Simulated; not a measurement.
# O3K2F2S2, a composed functional: a self-consistent calculation at fixed positions

Program: an electronic-structure code (development build), plane waves with its own PAW datasets. The cell is a crystal's, with a point defect. It was generated, and needn't be a real material.

## Input

Lengths are in Å, energies in eV and positions fractional. Keys for the starting density, mixing and convergence are left out.

```yaml
crystal:
  lattice:
    - [7.167846, -0.115641, -0.091745]
    - [-0.094064, 5.724268, 0.058161]
    - [-1.518919, 0.069129, 4.306005]
  atoms:
    - { symbol: O, position: [0.684745, 0.032783, 0.335136] }
    - { symbol: O, position: [0.310097, 0.971978, 0.674066] }
    - { symbol: O, position: [0.690746, 0.465265, 0.340996] }
    - { symbol: K, position: [0.287753, 0.238007, 0.148491] }
    - { symbol: K, position: [0.70823, 0.757276, 0.857697] }
    - { symbol: F, position: [0.876622, 0.254528, 0.78343] }
    - { symbol: F, position: [0.119286, 0.755697, 0.218447] }
    - { symbol: S, position: [0.835123, 0.250442, 0.431229] }
    - { symbol: S, position: [0.171672, 0.753797, 0.585645] }
kpoints:
  mp_grid: { grid: [3, 3, 4], shift: [0.5, 0.0, 0.5] }
magnetization:
  spin_polarized: false
scf:
  occupations: { method: methfessel_paxton, width: 0.2911 }
  lower_state_search: "off"
hamiltonian:
  pseudopotentials: { kind: paw }
  xc: { exchange: r2scan, correlation: pbesol }
basis:
  ecutwfc: 500
```

## Result

- Free energy: -8241.2374 eV per cell, -915.6930 eV per atom (its zero depends on the PAW datasets)
- Energy extrapolated to zero smearing: -8241.2374 eV per cell
- Valence electrons: 62
- k-points at the start of the run: 18
- Spin: not polarised

Electrons near each atom are the smooth valence density's integral over a sphere (radii in Å: O 0.95, K 1.40, F 0.96, S 1.32). The spheres may overlap, only waves up to 11 Å⁻¹ are summed, and the values aren't ionic charges.

| Atom | Electrons |
|---|---|
| O 1 | 5.79 |
| O 2 | 5.86 |
| O 3 | 5.81 |
| K 4 | 7.81 |
| K 5 | 7.82 |
| F 6 | 6.91 |
| F 7 | 6.86 |
| S 8 | 7.70 |
| S 9 | 6.87 |

Long-wave Fourier components of the smooth valence density, as its integral over the cell times exp(-iG·r), in electrons:

| h k l | d, Å | Re | Im |
|---|---|---|---|
| 1 0 0 | 6.728 | 4.07 | 5.16 |
| 0 1 0 | 5.721 | 6.64 | -1.10 |
| 1 -1 0 | 4.410 | -7.60 | -5.92 |
| 1 0 -1 | 4.357 | 1.83 | -4.22 |
| 1 1 0 | 4.308 | 3.02 | -4.96 |
| 0 0 1 | 4.286 | -4.32 | -3.98 |
| 1 -1 -1 | 3.528 | 18.3 | 3.74 |
| 0 1 1 | 3.464 | -4.79 | 4.44 |
| 1 1 -1 | 3.408 | -23.2 | 3.65 |
| 0 1 -1 | 3.397 | 1.38 | -2.87 |
| 2 0 0 | 3.364 | -22.3 | -3.70 |
| 2 0 -1 | 3.243 | 14.9 | -0.59 |
| 1 0 1 | 3.156 | -1.83 | -0.83 |
| 2 -1 0 | 2.930 | -20.6 | 1.58 |

This state isn't known to be the ground state.
